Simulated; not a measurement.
# Na2H6SnS6, r2SCAN: a self-consistent calculation at fixed positions

Program: an electronic-structure code (development build), plane waves with its own PAW datasets. The cell is a known structure type with other elements put in, then strained and with its atoms displaced. It was generated, and needn't be a real material.

## Input

Lengths are in Å, energies in eV and positions fractional. Keys for the starting density, mixing and convergence are left out.

```yaml
crystal:
  lattice:
    - [3.357855, 1.931636, 5.350807]
    - [-3.387186, 1.952834, 5.361559]
    - [0.003693, -3.925895, 5.371232]
  atoms:
    - { symbol: Na, position: [0.325296, 0.338234, 0.328018] }
    - { symbol: Na, position: [0.664294, 0.674147, 0.674311] }
    - { symbol: H, position: [0.409987, 0.176065, 0.862133] }
    - { symbol: H, position: [0.859096, 0.412706, 0.17748] }
    - { symbol: H, position: [0.18446, 0.849909, 0.405126] }
    - { symbol: H, position: [0.592531, 0.827495, 0.136786] }
    - { symbol: H, position: [0.136027, 0.592505, 0.833858] }
    - { symbol: H, position: [0.827301, 0.136385, 0.585206] }
    - { symbol: Sn, position: [0.001457, 0.998024, 0.99836] }
    - { symbol: S, position: [0.355691, 0.081756, 0.789361] }
    - { symbol: S, position: [0.792695, 0.361211, 0.079963] }
    - { symbol: S, position: [0.090701, 0.78657, 0.377009] }
    - { symbol: S, position: [0.631704, 0.9052, 0.207926] }
    - { symbol: S, position: [0.206961, 0.632796, 0.914409] }
    - { symbol: S, position: [0.929196, 0.217085, 0.620829] }
kpoints:
  mp_grid: { grid: [4, 3, 3], shift: [0.0, 0.0, 0.5] }
magnetization:
  spin_polarized: false
scf:
  occupations: { method: cold, width: 0.079 }
  lower_state_search: "off"
hamiltonian:
  pseudopotentials: { kind: paw }
  xc: r2scan
basis:
  ecutwfc: 500
```

## Result

- Free energy: -14542.3505 eV per cell, -969.4900 eV per atom (its zero depends on the PAW datasets)
- Energy extrapolated to zero smearing: -14542.3505 eV per cell
- Valence electrons: 74
- k-points at the start of the run: 19
- Spin: not polarised

Electrons near each atom are the smooth valence density's integral over a sphere (radii in Å: Na 1.40, H 0.66, Sn 1.40, S 1.32). The spheres may overlap, only waves up to 11 Å⁻¹ are summed, and the values aren't ionic charges.

| Atom | Electrons |
|---|---|
| Na 1 | 8.41 |
| Na 2 | 8.39 |
| H 3 | 0.92 |
| H 4 | 0.96 |
| H 5 | 1.18 |
| H 6 | 1.18 |
| H 7 | 1.15 |
| H 8 | 0.93 |
| Sn 9 | 12.83 |
| S 10 | 5.89 |
| S 11 | 5.88 |
| S 12 | 5.97 |
| S 13 | 5.98 |
| S 14 | 6.00 |
| S 15 | 5.83 |

Long-wave Fourier components of the smooth valence density, as its integral over the cell times exp(-iG·r), in electrons:

| h k l | d, Å | Re | Im |
|---|---|---|---|
| 0 0 1 | 5.522 | 8.23 | 0.20 |
| 0 1 0 | 5.510 | 7.80 | 0.73 |
| 1 0 0 | 5.473 | 8.72 | -1.14 |
| 1 1 1 | 5.361 | 24.1 | 0.02 |
| 1 0 1 | 4.737 | 4.99 | 0.65 |
| 0 1 1 | 4.733 | 4.99 | 0.63 |
| 1 1 0 | 4.729 | 4.95 | -0.88 |
| 0 1 -1 | 3.393 | 12.7 | -0.36 |
| 1 0 -1 | 3.375 | 12.0 | 0.34 |
| 1 -1 0 | 3.373 | 12.5 | 1.01 |
| 1 1 2 | 3.325 | 1.30 | 1.24 |
| 1 2 1 | 3.317 | 0.28 | -0.71 |
| 2 1 1 | 3.302 | 0.55 | -0.15 |
| 1 -1 1 | 2.884 | -0.95 | -0.27 |

This state isn't known to be the ground state.
